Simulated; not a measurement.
# TlCrBa3Co2O5, PBE: a self-consistent calculation at fixed positions

Program: an electronic-structure code (development build), plane waves with its own PAW datasets. The cell is a crystal's, with a point defect. It was generated, and needn't be a real material.

## Input

Lengths are in Å, energies in eV and positions fractional. Keys for the starting density, mixing and convergence are left out.

```yaml
crystal:
  lattice:
    - [0.024479, 4.063369, 0.016258]
    - [3.907308, 0.024479, -0.042291]
    - [2.089207, 1.996519, -11.980003]
  atoms:
    - { symbol: Tl, position: [0.588287, 0.5938, 0.826533] }
    - { symbol: Cr, position: [0.417928, 0.387509, 0.149826] }
    - { symbol: Ba, position: [0.98861, 0.01539, 0.001652] }
    - { symbol: Ba, position: [0.180431, 0.128306, 0.662724] }
    - { symbol: Ba, position: [0.829506, 0.807344, 0.326371] }
    - { symbol: Co, position: [0.706671, 0.677656, 0.574899] }
    - { symbol: Co, position: [0.292789, 0.28834, 0.427312] }
    - { symbol: O, position: [0.468025, 0.544151, 0.992355] }
    - { symbol: O, position: [0.626959, 0.048382, 0.814787] }
    - { symbol: O, position: [0.068131, 0.633703, 0.803508] }
    - { symbol: O, position: [0.397424, 0.889494, 0.176816] }
    - { symbol: O, position: [0.898658, 0.420676, 0.197532] }
kpoints:
  mp_grid: { grid: [5, 5, 2], shift: [0.0, 0.5, 0.5] }
magnetization:
  spin_polarized: false
scf:
  occupations: { method: fermi_dirac }
  lower_state_search: "off"
hamiltonian:
  pseudopotentials: { kind: paw }
  xc: pbe
basis:
  ecutwfc: 420
```

## Result

- Free energy: -45753.1186 eV per cell, -3812.7599 eV per atom (its zero depends on the PAW datasets)
- Energy extrapolated to zero smearing: -45752.7942 eV per cell
- Valence electrons: 121
- k-points at the start of the run: 25
- Spin: not polarised

Electrons near each atom are the smooth valence density's integral over a sphere (radii in Å: Tl 1.40, Cr 1.40, Ba 1.40, Co 1.39, O 0.95). The spheres may overlap, only waves up to 11 Å⁻¹ are summed, and the values aren't ionic charges.

| Atom | Electrons |
|---|---|
| Tl 1 | 12.48 |
| Cr 2 | 13.83 |
| Ba 3 | 7.42 |
| Ba 4 | 7.58 |
| Ba 5 | 7.55 |
| Co 6 | 16.24 |
| Co 7 | 16.21 |
| O 8 | 5.76 |
| O 9 | 5.88 |
| O 10 | 5.79 |
| O 11 | 5.65 |
| O 12 | 5.62 |

Long-wave Fourier components of the smooth valence density, as its integral over the cell times exp(-iG·r), in electrons:

| h k l | d, Å | Re | Im |
|---|---|---|---|
| 0 0 1 | 11.965 | -1.25 | 0.23 |
| 0 0 2 | 5.982 | -2.04 | -3.64 |
| 1 0 0 | 4.011 | -18.4 | -0.01 |
| 1 0 1 | 4.000 | -18.4 | 0.32 |
| 0 0 3 | 3.988 | -21.9 | -3.50 |
| 0 1 1 | 3.869 | -16.9 | 3.05 |
| 0 1 0 | 3.842 | -18.5 | 1.87 |
| 1 0 -1 | 3.632 | 9.05 | -2.23 |
| 1 0 2 | 3.608 | 1.92 | -0.14 |
| 0 1 2 | 3.538 | 2.34 | -0.10 |
| 0 1 -1 | 3.479 | 14.7 | -0.96 |
| 1 0 -2 | 3.110 | -7.55 | -6.74 |
| 1 0 3 | 3.085 | -8.85 | 2.52 |
| 0 1 3 | 3.058 | -7.96 | 0.30 |

This state isn't known to be the ground state.
